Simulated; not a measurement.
# B4Co6Yb2, PBE: a self-consistent calculation at fixed positions

Program: an electronic-structure code (development build), plane waves with its own PAW datasets. The cell is a crystal's, with a point defect. It was generated, and needn't be a real material.

## Input

Lengths are in Å, energies in eV and positions fractional. Keys for the starting density, mixing and convergence are left out.

```yaml
crystal:
  lattice:
    - [5.201224, -0.043928, -0.030877]
    - [-2.638655, 4.317825, 0.036255]
    - [-0.037411, 0.029124, 6.074016]
  atoms:
    - { symbol: B, position: [0.470308, 0.023231, 0.237271] }
    - { symbol: Co, position: [0.492892, 0.00429, 0.776652] }
    - { symbol: Co, position: [0.500034, 0.501498, 0.220146] }
    - { symbol: Co, position: [0.483938, 0.512295, 0.75107] }
    - { symbol: Co, position: [0.033494, 0.510604, 0.269026] }
    - { symbol: Co, position: [0.948312, 0.445537, 0.723241] }
    - { symbol: Yb, position: [0.026133, 0.965194, 0.002963] }
    - { symbol: Yb, position: [0.951118, 0.977047, 0.522533] }
    - { symbol: B, position: [0.311035, 0.634359, 0.974033] }
    - { symbol: B, position: [0.274898, 0.621225, 0.472938] }
    - { symbol: Co, position: [0.657509, 0.348411, 0.979807] }
    - { symbol: B, position: [0.654817, 0.353785, 0.51402] }
kpoints:
  mp_grid: { grid: [4, 4, 3], shift: [0.5, 0.5, 0.0] }
magnetization:
  spin_polarized: false
scf:
  occupations: { method: fermi_dirac }
  lower_state_search: "off"
hamiltonian:
  pseudopotentials: { kind: paw }
  xc: pbe
basis:
  ecutwfc: 420
```

## Result

- Free energy: -58967.2554 eV per cell, -4913.9380 eV per atom (its zero depends on the PAW datasets)
- Energy extrapolated to zero smearing: -58966.9802 eV per cell
- Valence electrons: 162
- k-points at the start of the run: 24
- Spin: not polarised

Electrons near each atom are the smooth valence density's integral over a sphere (radii in Å: B 1.15, Co 1.39, Yb 1.40). The spheres may overlap, only waves up to 11 Å⁻¹ are summed, and the values aren't ionic charges.

| Atom | Electrons |
|---|---|
| B 1 | 2.52 |
| Co 2 | 17.69 |
| Co 3 | 17.35 |
| Co 4 | 17.64 |
| Co 5 | 17.47 |
| Co 6 | 17.72 |
| Yb 7 | 22.32 |
| Yb 8 | 22.23 |
| B 9 | 3.04 |
| B 10 | 3.40 |
| Co 11 | 18.50 |
| B 12 | 3.00 |

Long-wave Fourier components of the smooth valence density, as its integral over the cell times exp(-iG·r), in electrons:

| h k l | d, Å | Re | Im |
|---|---|---|---|
| 0 0 1 | 6.074 | 14.7 | 18.0 |
| 1 -1 0 | 4.483 | 13.0 | -12.9 |
| 1 0 0 | 4.415 | 10.2 | 11.8 |
| 0 1 0 | 4.295 | -15.0 | -6.82 |
| 1 -1 -1 | 3.634 | -1.90 | -10.8 |
| 1 -1 1 | 3.581 | 0.14 | -31.3 |
| 1 0 -1 | 3.580 | -6.99 | 12.6 |
| 1 0 1 | 3.562 | -22.9 | -10.4 |
| 0 1 1 | 3.523 | 2.66 | 5.96 |
| 0 1 -1 | 3.491 | -8.95 | -21.1 |
| 0 0 2 | 3.037 | -13.4 | -3.09 |
| 2 -1 0 | 2.600 | 7.90 | 1.31 |
| 1 -1 -2 | 2.532 | 31.5 | -3.18 |
| 1 -2 0 | 2.527 | 27.8 | -14.9 |

This state isn't known to be the ground state.
